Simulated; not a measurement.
# ITmO4Bi2Se, PBE +U: a self-consistent calculation at fixed positions

Program: an electronic-structure code (development build), plane waves with its own PAW datasets. The cell is a crystal's, with a point defect. It was generated, and needn't be a real material.

## Input

Lengths are in Å, energies in eV and positions fractional. Keys for the starting density, mixing and convergence are left out.

```yaml
crystal:
  lattice:
    - [4.213052, -0.002042, 0.012089]
    - [-0.002042, 4.260273, -0.005556]
    - [0.029744, -0.01367, 9.948986]
  atoms:
    - { symbol: I, position: [0.98187, 0.002117, 0.499631] }
    - { symbol: Tm, position: [0.012569, 0.996039, 0.006353] }
    - { symbol: O, position: [0.501567, 0.998685, 0.850101] }
    - { symbol: O, position: [0.990618, 0.501966, 0.86841] }
    - { symbol: O, position: [0.483139, 0.001057, 0.136742] }
    - { symbol: O, position: [0.02236, 0.50276, 0.139544] }
    - { symbol: Bi, position: [0.501269, 0.4968, 0.752796] }
    - { symbol: Bi, position: [0.524019, 0.47759, 0.255459] }
    - { symbol: Se, position: [0.940695, 0.82492, 0.733137] }
kpoints:
  mp_grid: { grid: [4, 4, 2], shift: [0.0, 0.0, 0.0] }
magnetization:
  spin_polarized: true
scf:
  occupations: { method: fermi_dirac }
hamiltonian:
  pseudopotentials: { kind: paw }
  xc: pbe
  hubbard:
    projectors: all-electron-ortho-atomic
    sites: [{ species: Tm, l: f, u_eff: 6.12 }]
    double_counting: amf
total_charge: -1
basis:
  ecutwfc: 420
```

## Result

- Free energy: -52946.9715 eV per cell, -5882.9968 eV per atom (its zero depends on the PAW datasets)
- Energy extrapolated to zero smearing: -52946.9130 eV per cell
- Valence electrons: 111
- k-points at the start of the run: 20
- Spin: collinear
- Total spin moment of the cell: about -0.1 μB

Electrons near each atom are the smooth valence density's integral over a sphere (radii in Å: I 1.40, Tm 1.40, O 0.95, Bi 1.40, Se 1.40). The spheres may overlap, only waves up to 11 Å⁻¹ are summed, and the values aren't ionic charges. The spin moments are the program's own, from other spheres that don't overlap.

| Atom | Electrons | Spin moment, μB |
|---|---|---|
| I 1 | 15.25 | 0.00 |
| Tm 2 | 20.58 | -0.03 |
| O 3 | 5.65 | 0.00 |
| O 4 | 5.70 | 0.00 |
| O 5 | 5.58 | 0.00 |
| O 6 | 5.58 | 0.00 |
| Bi 7 | 13.04 | 0.00 |
| Bi 8 | 12.65 | 0.00 |
| Se 9 | 15.80 | 0.00 |

Eigenvalues of the Hubbard occupation matrices (spin up; spin down):

- Tm 2 4f: 0.01 1.00 1.00 1.00 1.00 1.00 1.00; 0.04 1.00 1.00 1.00 1.00 1.00 1.00

Long-wave Fourier components of the smooth valence density, as its integral over the cell times exp(-iG·r), in electrons:

| h k l | d, Å | Re | Im |
|---|---|---|---|
| 0 0 1 | 9.949 | 19.0 | 14.5 |
| 0 0 2 | 4.974 | -7.03 | -3.36 |
| 0 1 0 | 4.260 | 16.2 | 10.3 |
| 1 0 0 | 4.213 | 22.1 | 5.34 |
| 0 1 -1 | 3.920 | 17.0 | -5.68 |
| 0 1 1 | 3.913 | -7.54 | 4.79 |
| 1 0 1 | 3.888 | 0.41 | 6.33 |
| 1 0 -1 | 3.871 | 9.08 | -14.1 |
| 0 0 3 | 3.316 | -7.06 | -13.7 |
| 0 1 -2 | 3.240 | 35.5 | -5.06 |
| 0 1 2 | 3.232 | 40.1 | -11.7 |
| 1 0 2 | 3.224 | 33.2 | -9.35 |
| 1 0 -2 | 3.206 | 34.7 | -1.05 |
| 1 -1 0 | 2.997 | 30.9 | -10.3 |

This state isn't known to be the ground state. An open f shell has many self-consistent states, and a run often ends in a higher one.
